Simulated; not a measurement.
# MoY, r2SCAN: a self-consistent calculation at fixed positions

Program: an electronic-structure code (development build), plane waves with its own PAW datasets. The cell is a known structure type with other elements put in, at an estimated volume. It was generated, and needn't be a real material.

## Input

Lengths are in Å, energies in eV and positions fractional. Keys for the starting density, mixing and convergence are left out.

```yaml
crystal:
  lattice:
    - [3.559957, 0.0, 0.0]
    - [0.0, 3.559957, 0.0]
    - [0.0, 0.0, 3.559957]
  atoms:
    - { symbol: Mo, position: [0.0, 0.0, 0.0] }
    - { symbol: "Y", position: [0.5, 0.5, 0.5] }
kpoints:
  mp_grid: { grid: [5, 5, 5], shift: [0.0, 0.0, 0.0] }
magnetization:
  spin_polarized: false
scf:
  occupations: { method: fermi_dirac, width: 0.0126 }
  lower_state_search: "off"
hamiltonian:
  pseudopotentials: { kind: paw }
  xc: r2scan
basis:
  ecutwfc: 500
```

## Result

- Free energy: -8825.7128 eV per cell, -4412.8564 eV per atom (its zero depends on the PAW datasets)
- Energy extrapolated to zero smearing: -8825.7109 eV per cell
- Valence electrons: 25
- k-points at the start of the run: 10
- Spin: not polarised

Electrons near each atom are the smooth valence density's integral over a sphere (radii in Å: Mo 1.40, Y 1.40). The spheres may overlap, only waves up to 11 Å⁻¹ are summed, and the values aren't ionic charges.

| Atom | Electrons |
|---|---|
| Mo 1 | 12.46 |
| Y 2 | 9.05 |

Long-wave Fourier components of the smooth valence density, as its integral over the cell times exp(-iG·r), in electrons:

| h k l | d, Å | Re | Im |
|---|---|---|---|
| 0 0 1 | 3.560 | 2.73 | 0.00 |
| 0 1 0 | 3.560 | 2.73 | 0.00 |
| 1 0 0 | 3.560 | 2.73 | 0.00 |
| 0 1 1 | 2.517 | 10.4 | 0.00 |
| 0 1 -1 | 2.517 | 10.4 | 0.00 |
| 1 0 1 | 2.517 | 10.4 | 0.00 |
| 1 0 -1 | 2.517 | 10.4 | 0.00 |
| 1 1 0 | 2.517 | 10.4 | 0.00 |
| 1 -1 0 | 2.517 | 10.4 | 0.00 |
| 1 1 1 | 2.055 | 1.53 | 0.00 |
| 1 1 -1 | 2.055 | 1.53 | 0.00 |
| 1 -1 1 | 2.055 | 1.53 | 0.00 |
| 1 -1 -1 | 2.055 | 1.53 | 0.00 |
| 0 0 2 | 1.780 | 5.60 | 0.00 |

This state isn't known to be the ground state.
